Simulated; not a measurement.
# Br4P8, r2SCAN: a self-consistent calculation at fixed positions

Program: an electronic-structure code (development build), plane waves with its own PAW datasets. The cell is a slab in vacuum. It was generated, and needn't be a real material.

## Input

Lengths are in Å, energies in eV and positions fractional. Keys for the starting density, mixing and convergence are left out.

```yaml
crystal:
  lattice:
    - [5.012665, 0.0, 0.0]
    - [0.488395, 4.695552, 0.0]
    - [0.0, 0.0, 26.92604917]
  atoms:
    - { symbol: Br, position: [0.841597, 0.408672, 0.49663808] }
    - { symbol: Br, position: [0.197926, 0.762251, 0.68432057] }
    - { symbol: Br, position: [0.185305, 0.709627, 0.38436672] }
    - { symbol: Br, position: [0.521263, 0.143908, 0.59238108] }
    - { symbol: P, position: [0.535394, 0.341395, 0.41536294] }
    - { symbol: P, position: [0.92857, 0.733954, 0.59918147] }
    - { symbol: P, position: [0.151803, 0.987132, 0.44702881] }
    - { symbol: P, position: [0.600512, 0.362442, 0.65748161] }
    - { symbol: P, position: [0.771437, 0.005676, 0.35252115] }
    - { symbol: P, position: [0.17332, 0.388116, 0.55689961] }
    - { symbol: P, position: [0.04911, 0.342736, 0.31567944] }
    - { symbol: P, position: [0.533144, 0.736889, 0.51385865] }
kpoints:
  mp_grid: { grid: [4, 4, 1], shift: [0.5, 0.5, 0.0] }
magnetization:
  spin_polarized: false
scf:
  occupations: { method: methfessel_paxton, width: 0.0327 }
  lower_state_search: "off"
hamiltonian:
  pseudopotentials: { kind: paw }
  xc: r2scan
efield:
  axis: 3
  dipole_correction: true
  amplitude: -0.172
basis:
  ecutwfc: 500
```

## Result

- Free energy: -17231.0135 eV per cell, -1435.9178 eV per atom (its zero depends on the PAW datasets)
- Energy extrapolated to zero smearing: -17231.0132 eV per cell
- Valence electrons: 68
- k-points at the start of the run: 8
- Spin: not polarised

Electrons near each atom are the smooth valence density's integral over a sphere (radii in Å: Br 1.40, P 1.39). The spheres may overlap, only waves up to 11 Å⁻¹ are summed, and the values aren't ionic charges.

| Atom | Electrons |
|---|---|
| Br 1 | 6.41 |
| Br 2 | 5.99 |
| Br 3 | 6.34 |
| Br 4 | 6.50 |
| P 5 | 4.14 |
| P 6 | 4.23 |
| P 7 | 4.41 |
| P 8 | 4.31 |
| P 9 | 4.13 |
| P 10 | 4.72 |
| P 11 | 4.02 |
| P 12 | 4.41 |

Long-wave Fourier components of the smooth valence density, as its integral over the cell times exp(-iG·r), in electrons:

| h k l | d, Å | Re | Im |
|---|---|---|---|
| 0 0 1 | 26.926 | -50.7 | 2.01 |
| 0 0 2 | 13.463 | 14.8 | -1.80 |
| 0 0 3 | 8.975 | 9.68 | 0.29 |
| 0 0 4 | 6.731 | -10.7 | -0.24 |
| 0 0 5 | 5.385 | 0.61 | 2.31 |
| 1 0 0 | 4.986 | 2.35 | -3.05 |
| 1 0 1 | 4.902 | 0.36 | -4.14 |
| 1 0 -1 | 4.902 | -1.26 | 5.74 |
| 0 1 0 | 4.696 | -4.02 | -0.23 |
| 1 0 2 | 4.676 | -1.13 | 8.42 |
| 1 0 -2 | 4.676 | -3.76 | -2.28 |
| 0 1 1 | 4.626 | 0.72 | -0.01 |
| 0 1 -1 | 4.626 | 6.10 | 2.06 |
| 0 0 6 | 4.488 | 4.04 | -3.94 |

This state isn't known to be the ground state.
